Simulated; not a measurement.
# Cu2Sc2O4, PBE +U: a self-consistent calculation at fixed positions

Program: an electronic-structure code (development build), plane waves with its own PAW datasets. The cell matches entry 4000163 of the Crystallography Open Database, at 0.999 times its volume per atom.

## Input

Lengths are in Å, energies in eV and positions fractional. Keys for the starting density, mixing and convergence are left out.

```yaml
crystal:
  lattice:
    - [3.21767148, 0.0, 0.0]
    - [-1.60883574, 2.78658607, 0.0]
    - [0.0, 0.0, 11.39964756]
  atoms:
    - { symbol: Cu, position: [0.3333, 0.6667, 0.25] }
    - { symbol: Cu, position: [0.6666, 0.3333, 0.75] }
    - { symbol: Sc, position: [0.0, 0.0, 0.0] }
    - { symbol: Sc, position: [0.0, 0.0, 0.5] }
    - { symbol: O, position: [0.3333, 0.6667, 0.08955] }
    - { symbol: O, position: [0.6666, 0.3333, 0.58955] }
    - { symbol: O, position: [0.3333, 0.6667, 0.41045] }
    - { symbol: O, position: [0.6667, 0.3334, 0.91045] }
kpoints:
  mp_grid: { grid: [6, 6, 2], shift: [0.0, 0.0, 0.5] }
magnetization:
  spin_polarized: true
scf:
  occupations: { method: fermi_dirac }
hamiltonian:
  pseudopotentials: { kind: paw }
  xc: pbe
  hubbard:
    projectors: all-electron-ortho-atomic
    sites: [{ species: Cu, l: d, u_eff: 5.35 }]
basis:
  ecutwfc: 420
```

## Result

- Free energy: -19799.3450 eV per cell, -2474.9181 eV per atom (its zero depends on the PAW datasets)
- Energy extrapolated to zero smearing: -19799.3450 eV per cell
- Valence electrons: 84
- k-points at the start of the run: 36
- Spin: collinear, with every site's spin moment under 0.01 μB

Electrons near each atom are the smooth valence density's integral over a sphere (radii in Å: Cu 1.40, Sc 1.40, O 0.95). The spheres may overlap, only waves up to 11 Å⁻¹ are summed, and the values aren't ionic charges.

| Atom | Electrons |
|---|---|
| Cu 1 | 19.04 |
| Cu 2 | 19.04 |
| Sc 3 | 9.96 |
| Sc 4 | 9.96 |
| O 5 | 5.78 |
| O 6 | 5.78 |
| O 7 | 5.78 |
| O 8 | 5.78 |

Long-wave Fourier components of the smooth valence density, as its integral over the cell times exp(-iG·r), in electrons:

| h k l | d, Å | Re | Im |
|---|---|---|---|
| 0 0 2 | 5.700 | -7.16 | 0.00 |
| 0 0 4 | 2.850 | 29.8 | 0.00 |
| 0 1 0 | 2.787 | -10.9 | 0.00 |
| 1 0 0 | 2.787 | -10.9 | -0.01 |
| 1 -1 0 | 2.787 | -10.9 | -0.01 |
| 0 1 1 | 2.707 | 31.7 | 0.00 |
| 0 1 -1 | 2.707 | -31.7 | 0.00 |
| 1 0 1 | 2.707 | -31.7 | -0.01 |
| 1 0 -1 | 2.707 | 31.7 | 0.01 |
| 1 -1 1 | 2.707 | 31.7 | 0.01 |
| 1 -1 -1 | 2.707 | -31.7 | -0.01 |
| 0 1 2 | 2.503 | 20.6 | 0.00 |
| 0 1 -2 | 2.503 | 20.6 | 0.00 |
| 1 0 2 | 2.503 | 20.6 | 0.01 |

This state isn't known to be the ground state.
